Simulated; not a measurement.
# TlHgN3O6Ni, PBE: a self-consistent calculation at fixed positions

Program: an electronic-structure code (development build), plane waves with its own PAW datasets. The cell is a crystal's, with a point defect. It was generated, and needn't be a real material.

## Input

Lengths are in Å, energies in eV and positions fractional. Keys for the starting density, mixing and convergence are left out.

```yaml
crystal:
  lattice:
    - [5.589604, -0.055376, -0.142216]
    - [-0.055376, 5.460107, 0.091858]
    - [-0.142216, 0.091858, 5.620571]
  atoms:
    - { symbol: Tl, position: [0.014984, 0.034578, 0.027849] }
    - { symbol: Hg, position: [0.522696, 0.481973, 0.463942] }
    - { symbol: "N", position: [0.037264, 0.466784, 0.483615] }
    - { symbol: "N", position: [0.534738, 0.013536, 0.489515] }
    - { symbol: "N", position: [0.486457, 0.517101, 0.005263] }
    - { symbol: O, position: [0.004552, 0.239268, 0.499896] }
    - { symbol: O, position: [0.029546, 0.77176, 0.493135] }
    - { symbol: O, position: [0.540542, 0.993442, 0.247598] }
    - { symbol: O, position: [0.559339, 0.998699, 0.770144] }
    - { symbol: O, position: [0.260034, 0.470563, 0.016289] }
    - { symbol: O, position: [0.759496, 0.50012, 0.029725] }
    - { symbol: Ni, position: [0.325561, 0.70703, 0.196927] }
kpoints:
  mp_grid: { grid: [3, 4, 3], shift: [0.5, 0.0, 0.0] }
magnetization:
  spin_polarized: false
scf:
  occupations: { method: fermi_dirac }
  lower_state_search: "off"
hamiltonian:
  pseudopotentials: { kind: paw }
  xc: pbe
basis:
  ecutwfc: 420
```

## Result

- Free energy: -35627.6034 eV per cell, -2968.9670 eV per atom (its zero depends on the PAW datasets)
- Energy extrapolated to zero smearing: -35627.4304 eV per cell
- Valence electrons: 102
- k-points at the start of the run: 19
- Spin: not polarised

Electrons near each atom are the smooth valence density's integral over a sphere (radii in Å: Tl 1.40, Hg 1.40, N 1.02, O 0.95, Ni 1.38). The spheres may overlap, only waves up to 11 Å⁻¹ are summed, and the values aren't ionic charges.

| Atom | Electrons |
|---|---|
| Tl 1 | 11.14 |
| Hg 2 | 18.69 |
| N 3 | 5.18 |
| N 4 | 4.91 |
| N 5 | 5.39 |
| O 6 | 5.81 |
| O 7 | 5.35 |
| O 8 | 5.69 |
| O 9 | 5.37 |
| O 10 | 5.96 |
| O 11 | 5.43 |
| Ni 12 | 18.99 |

Long-wave Fourier components of the smooth valence density, as its integral over the cell times exp(-iG·r), in electrons:

| h k l | d, Å | Re | Im |
|---|---|---|---|
| 0 0 1 | 5.613 | -4.72 | -23.7 |
| 1 0 0 | 5.583 | -18.0 | -11.2 |
| 0 1 0 | 5.457 | -14.1 | 10.2 |
| 1 0 -1 | 4.062 | 19.4 | -14.4 |
| 0 1 1 | 3.978 | 20.9 | 12.6 |
| 1 -1 0 | 3.940 | 0.51 | 13.3 |
| 1 1 0 | 3.866 | 25.6 | -2.41 |
| 1 0 1 | 3.863 | -6.03 | 2.09 |
| 0 1 -1 | 3.851 | -5.49 | -2.22 |
| 1 -1 -1 | 3.318 | -6.76 | 0.38 |
| 1 1 -1 | 3.202 | 9.06 | 12.5 |
| 1 1 1 | 3.167 | 1.20 | -20.0 |
| 1 -1 1 | 3.139 | 8.29 | 12.2 |
| 0 0 2 | 2.806 | 22.9 | -5.33 |

This state isn't known to be the ground state.
